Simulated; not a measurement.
# TaNi, PBE: a self-consistent calculation at fixed positions

Program: an electronic-structure code (development build), plane waves with its own PAW datasets. The cell is a known structure type with other elements put in, at an estimated volume. It was generated, and needn't be a real material.

## Input

Lengths are in Å, energies in eV and positions fractional. Keys for the starting density, mixing and convergence are left out.

```yaml
crystal:
  lattice:
    - [2.959181, 0.0, 0.0]
    - [0.0, 2.959181, 0.0]
    - [0.0, 0.0, 3.302132]
  atoms:
    - { symbol: Ta, position: [0.5, 0.5, 0.5] }
    - { symbol: Ni, position: [0.0, 0.0, 0.0] }
kpoints:
  mp_grid: { grid: [6, 6, 5], shift: [0.0, 0.0, 0.5] }
magnetization:
  spin_polarized: false
scf:
  occupations: { method: fermi_dirac, width: 0.0199 }
  lower_state_search: "off"
hamiltonian:
  pseudopotentials: { kind: paw }
  xc: pbe
basis:
  ecutwfc: 420
```

## Result

- Free energy: -15772.1753 eV per cell, -7886.0877 eV per atom (its zero depends on the PAW datasets)
- Energy extrapolated to zero smearing: -15772.1732 eV per cell
- Valence electrons: 31
- k-points at the start of the run: 30
- Spin: not polarised

Electrons near each atom are the smooth valence density's integral over a sphere (radii in Å: Ta 1.40, Ni 1.38). The spheres may overlap, only waves up to 11 Å⁻¹ are summed, and the values aren't ionic charges.

| Atom | Electrons |
|---|---|
| Ta 1 | 11.33 |
| Ni 2 | 18.01 |

Long-wave Fourier components of the smooth valence density, as the integral over the cell of the density times exp(-iG·r), in electrons:

| h k l | d, Å | Re | Im |
|---|---|---|---|
| 0 0 1 | 3.302 | 6.91 | 0.00 |
| 0 1 0 | 2.959 | 7.13 | 0.00 |
| 1 0 0 | 2.959 | 7.13 | 0.00 |
| 0 1 1 | 2.204 | 15.4 | 0.00 |
| 0 1 -1 | 2.204 | 15.4 | 0.00 |
| 1 0 1 | 2.204 | 15.4 | 0.00 |
| 1 0 -1 | 2.204 | 15.4 | 0.00 |
| 1 1 0 | 2.092 | 14.5 | 0.00 |
| 1 -1 0 | 2.092 | 14.5 | 0.00 |
| 1 1 1 | 1.768 | 6.70 | 0.00 |
| 1 1 -1 | 1.768 | 6.70 | 0.00 |
| 1 -1 1 | 1.768 | 6.70 | 0.00 |
| 1 -1 -1 | 1.768 | 6.70 | 0.00 |
| 0 0 2 | 1.651 | 10.9 | 0.00 |

This state isn't known to be the ground state. Spin polarisation was switched off, and a magnetic state may lie much lower.
